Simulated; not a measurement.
# Fe4N8C4, revPBE: a self-consistent calculation at fixed positions

Program: an electronic-structure code (development build), plane waves with its own PAW datasets. The cell is a slab in vacuum. It was generated, and needn't be a real material.

## Input

Lengths are in Å, energies in eV and positions fractional. Keys for the starting density, mixing and convergence are left out.

```yaml
crystal:
  lattice:
    - [9.380888, 0.0, 0.0]
    - [0.166445, 3.32038, 0.0]
    - [0.0, 0.0, 13.561947]
  atoms:
    - { symbol: Fe, position: [0.499974, 0.089707, 0.037427] }
    - { symbol: Fe, position: [0.495552, 0.580169, 0.249296] }
    - { symbol: Fe, position: [0.997804, 0.091376, 0.035325] }
    - { symbol: Fe, position: [0.000495, 0.594589, 0.24758] }
    - { symbol: "N", position: [0.376639, 0.077496, 0.178715] }
    - { symbol: "N", position: [0.3669, 0.589317, 0.389195] }
    - { symbol: "N", position: [0.877646, 0.580077, 0.104959] }
    - { symbol: "N", position: [0.88048, 0.086994, 0.320653] }
    - { symbol: "N", position: [0.11331, 0.09656, 0.179313] }
    - { symbol: "N", position: [0.1126, 0.595424, 0.391857] }
    - { symbol: "N", position: [0.621753, 0.576523, 0.107558] }
    - { symbol: "N", position: [0.61826, 0.081105, 0.32137] }
    - { symbol: C, position: [0.251474, 0.080133, 0.177243] }
    - { symbol: C, position: [0.246535, 0.575431, 0.392697] }
    - { symbol: C, position: [0.74497, 0.575341, 0.107794] }
    - { symbol: C, position: [0.743545, 0.082103, 0.322888] }
kpoints:
  mp_grid: { grid: [2, 5, 1], shift: [0.0, 0.5, 0.0] }
magnetization:
  spin_polarized: false
scf:
  occupations: { method: fermi_dirac }
  lower_state_search: "off"
hamiltonian:
  pseudopotentials: { kind: paw }
  xc: revpbe
basis:
  ecutwfc: 420
```

## Result

- Free energy: -22007.5987 eV per cell, -1375.4749 eV per atom (its zero depends on the PAW datasets)
- Energy extrapolated to zero smearing: -22007.1230 eV per cell
- Valence electrons: 120
- k-points at the start of the run: 6
- Spin: not polarised

Electrons near each atom are the smooth valence density's integral over a sphere (radii in Å: Fe 1.40, N 1.02, C 1.06). The spheres may overlap, only waves up to 11 Å⁻¹ are summed, and the values aren't ionic charges.

| Atom | Electrons |
|---|---|
| Fe 1 | 15.09 |
| Fe 2 | 15.27 |
| Fe 3 | 15.10 |
| Fe 4 | 15.33 |
| N 5 | 5.41 |
| N 6 | 5.37 |
| N 7 | 5.25 |
| N 8 | 5.09 |
| N 9 | 5.16 |
| N 10 | 5.06 |
| N 11 | 5.45 |
| N 12 | 5.34 |
| C 13 | 5.21 |
| C 14 | 5.51 |
| C 15 | 5.44 |
| C 16 | 5.23 |

Long-wave Fourier components of the smooth valence density, as the integral over the cell of the density times exp(-iG·r), in electrons:

| h k l | d, Å | Re | Im |
|---|---|---|---|
| 0 0 1 | 13.562 | 30.6 | -80.3 |
| 1 0 0 | 9.369 | 0.42 | -0.27 |
| 1 0 1 | 7.708 | -0.62 | 7.33 |
| 1 0 -1 | 7.708 | 0.33 | 7.32 |
| 0 0 2 | 6.781 | -13.3 | -13.5 |
| 1 0 2 | 5.493 | 4.42 | 1.16 |
| 1 0 -2 | 5.493 | -3.63 | 0.48 |
| 2 0 0 | 4.685 | 44.7 | 0.68 |
| 0 0 3 | 4.521 | 20.4 | -5.95 |
| 2 0 1 | 4.428 | 26.8 | -25.1 |
| 2 0 -1 | 4.428 | 25.9 | 26.2 |
| 1 0 3 | 4.072 | 0.50 | 8.87 |
| 1 0 -3 | 4.072 | -0.82 | 8.75 |
| 2 0 2 | 3.854 | -0.67 | -12.2 |

This state isn't known to be the ground state. Spin polarisation was switched off, and a magnetic state may lie much lower.
